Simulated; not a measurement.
# Ru4PrGe4, PBEsol: a self-consistent calculation at fixed positions

Program: an electronic-structure code (development build), plane waves with its own PAW datasets. The cell is a crystal's, with a point defect. It was generated, and needn't be a real material.

## Input

Lengths are in Å, energies in eV and positions fractional. Keys for the starting density, mixing and convergence are left out.

```yaml
crystal:
  lattice:
    - [-2.098197, 6.211926, 4.95452]
    - [4.276375, 0.018044, 0.010995]
    - [2.134285, 2.129228, -5.01393]
  atoms:
    - { symbol: Ru, position: [0.375119, 0.219455, 0.853369] }
    - { symbol: Ru, position: [0.897721, 0.182513, 0.395417] }
    - { symbol: Ru, position: [0.144628, 0.811339, 0.611566] }
    - { symbol: Ru, position: [0.608217, 0.755433, 0.083383] }
    - { symbol: Pr, position: [0.996605, 0.963067, 0.020482] }
    - { symbol: Ge, position: [0.183475, 0.311283, 0.432088] }
    - { symbol: Ge, position: [0.687122, 0.399403, 0.88177] }
    - { symbol: Ge, position: [0.315018, 0.630276, 0.078793] }
    - { symbol: Ge, position: [0.820921, 0.659967, 0.571779] }
kpoints:
  mp_grid: { grid: [3, 5, 4], shift: [0.5, 0.0, 0.5] }
magnetization:
  spin_polarized: false
scf:
  occupations: { method: cold, width: 0.2764 }
  lower_state_search: "off"
hamiltonian:
  pseudopotentials: { kind: paw }
  xc: pbesol
basis:
  ecutwfc: 420
```

## Result

- Free energy: -47117.8743 eV per cell, -5235.3194 eV per atom (its zero depends on the PAW datasets)
- Energy extrapolated to zero smearing: -47117.8150 eV per cell
- Valence electrons: 133
- k-points at the start of the run: 30
- Spin: not polarised

Electrons near each atom are the smooth valence density's integral over a sphere (radii in Å: Ru 1.40, Pr 1.40, Ge 1.40). The spheres may overlap, only waves up to 11 Å⁻¹ are summed, and the values aren't ionic charges.

| Atom | Electrons |
|---|---|
| Ru 1 | 15.23 |
| Ru 2 | 15.52 |
| Ru 3 | 15.66 |
| Ru 4 | 15.10 |
| Pr 5 | 10.42 |
| Ge 6 | 14.28 |
| Ge 7 | 13.29 |
| Ge 8 | 13.37 |
| Ge 9 | 13.65 |

Long-wave Fourier components of the smooth valence density, as its integral over the cell times exp(-iG·r), in electrons:

| h k l | d, Å | Re | Im |
|---|---|---|---|
| 1 0 0 | 7.660 | 10.8 | -3.78 |
| 0 0 1 | 5.246 | 5.79 | 5.90 |
| 1 0 -1 | 5.004 | -37.8 | 7.49 |
| 0 1 0 | 3.940 | -6.86 | 2.77 |
| 1 -1 -1 | 3.925 | -39.3 | 3.31 |
| 1 0 1 | 3.869 | -33.1 | -2.80 |
| 2 0 0 | 3.830 | -18.8 | 1.03 |
| 0 1 1 | 3.752 | -0.89 | 5.42 |
| 1 -1 0 | 3.733 | 18.6 | -2.61 |
| 2 0 -1 | 3.589 | 7.79 | 5.76 |
| 1 1 0 | 3.312 | 7.85 | -6.10 |
| 2 -1 -1 | 3.281 | 4.63 | 0.24 |
| 1 1 1 | 2.998 | 5.77 | -1.47 |
| 2 -1 0 | 2.973 | 7.77 | 2.72 |

This state isn't known to be the ground state.
